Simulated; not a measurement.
# Si6Hf3Cu4, PBEsol: a self-consistent calculation at fixed positions

Program: an electronic-structure code (development build), plane waves with its own PAW datasets. The cell is a known structure type with other elements put in, at an estimated volume. It was generated, and needn't be a real material.

## Input

Lengths are in Å, energies in eV and positions fractional. Keys for the starting density, mixing and convergence are left out.

```yaml
crystal:
  lattice:
    - [0.0, 3.778652, 0.0]
    - [3.778652, 0.0, 0.0]
    - [1.889326, 1.889326, -14.264968]
  atoms:
    - { symbol: Si, position: [0.854, 0.854, 0.292] }
    - { symbol: Si, position: [0.146, 0.146, 0.708] }
    - { symbol: Hf, position: [0.0, 0.0, 0.0] }
    - { symbol: Si, position: [0.75, 0.25, 0.5] }
    - { symbol: Si, position: [0.25, 0.75, 0.5] }
    - { symbol: Si, position: [0.4594, 0.4594, 0.0812] }
    - { symbol: Si, position: [0.5406, 0.5406, 0.9188] }
    - { symbol: Cu, position: [0.5902, 0.0902, 0.8196] }
    - { symbol: Cu, position: [0.0902, 0.5902, 0.8196] }
    - { symbol: Cu, position: [0.4098, 0.9098, 0.1804] }
    - { symbol: Cu, position: [0.9098, 0.4098, 0.1804] }
    - { symbol: Hf, position: [0.3256, 0.3256, 0.3488] }
    - { symbol: Hf, position: [0.6744, 0.6744, 0.6512] }
kpoints:
  mp_grid: { grid: [5, 5, 2], shift: [0.0, 0.0, 0.0] }
magnetization:
  spin_polarized: false
scf:
  occupations: { method: fermi_dirac }
  lower_state_search: "off"
hamiltonian:
  pseudopotentials: { kind: paw }
  xc: pbesol
basis:
  ecutwfc: 420
```

## Result

- Free energy: -76884.4487 eV per cell, -5914.1884 eV per atom (its zero depends on the PAW datasets)
- Energy extrapolated to zero smearing: -76884.3954 eV per cell
- Valence electrons: 178
- k-points at the start of the run: 18
- Spin: not polarised

Electrons near each atom are the smooth valence density's integral over a sphere (radii in Å: Si 1.40, Hf 1.40, Cu 1.40). The spheres may overlap, only waves up to 11 Å⁻¹ are summed, and the values aren't ionic charges.

| Atom | Electrons |
|---|---|
| Si 1 | 3.48 |
| Si 2 | 3.48 |
| Hf 3 | 23.96 |
| Si 4 | 3.29 |
| Si 5 | 3.29 |
| Si 6 | 3.72 |
| Si 7 | 3.72 |
| Cu 8 | 18.90 |
| Cu 9 | 18.90 |
| Cu 10 | 18.90 |
| Cu 11 | 18.90 |
| Hf 12 | 24.00 |
| Hf 13 | 24.00 |

Long-wave Fourier components of the smooth valence density, as its integral over the cell times exp(-iG·r), in electrons:

| h k l | d, Å | Re | Im |
|---|---|---|---|
| 0 0 1 | 14.265 | 24.6 | 0.00 |
| 0 0 2 | 7.133 | -33.5 | 0.00 |
| 0 0 3 | 4.755 | -3.28 | 0.00 |
| 0 1 0 | 3.746 | 0.38 | 0.00 |
| 0 1 1 | 3.746 | 0.38 | 0.00 |
| 1 0 0 | 3.746 | 0.38 | 0.00 |
| 1 0 1 | 3.746 | 0.38 | 0.00 |
| 0 0 4 | 3.566 | -19.1 | 0.00 |
| 0 1 2 | 3.512 | 51.6 | 0.00 |
| 0 1 -1 | 3.512 | 51.6 | 0.00 |
| 1 0 2 | 3.512 | 51.6 | 0.00 |
| 1 0 -1 | 3.512 | 51.6 | 0.00 |
| 0 1 3 | 3.151 | -8.04 | 0.00 |
| 0 1 -2 | 3.151 | -8.04 | 0.00 |

This state isn't known to be the ground state.
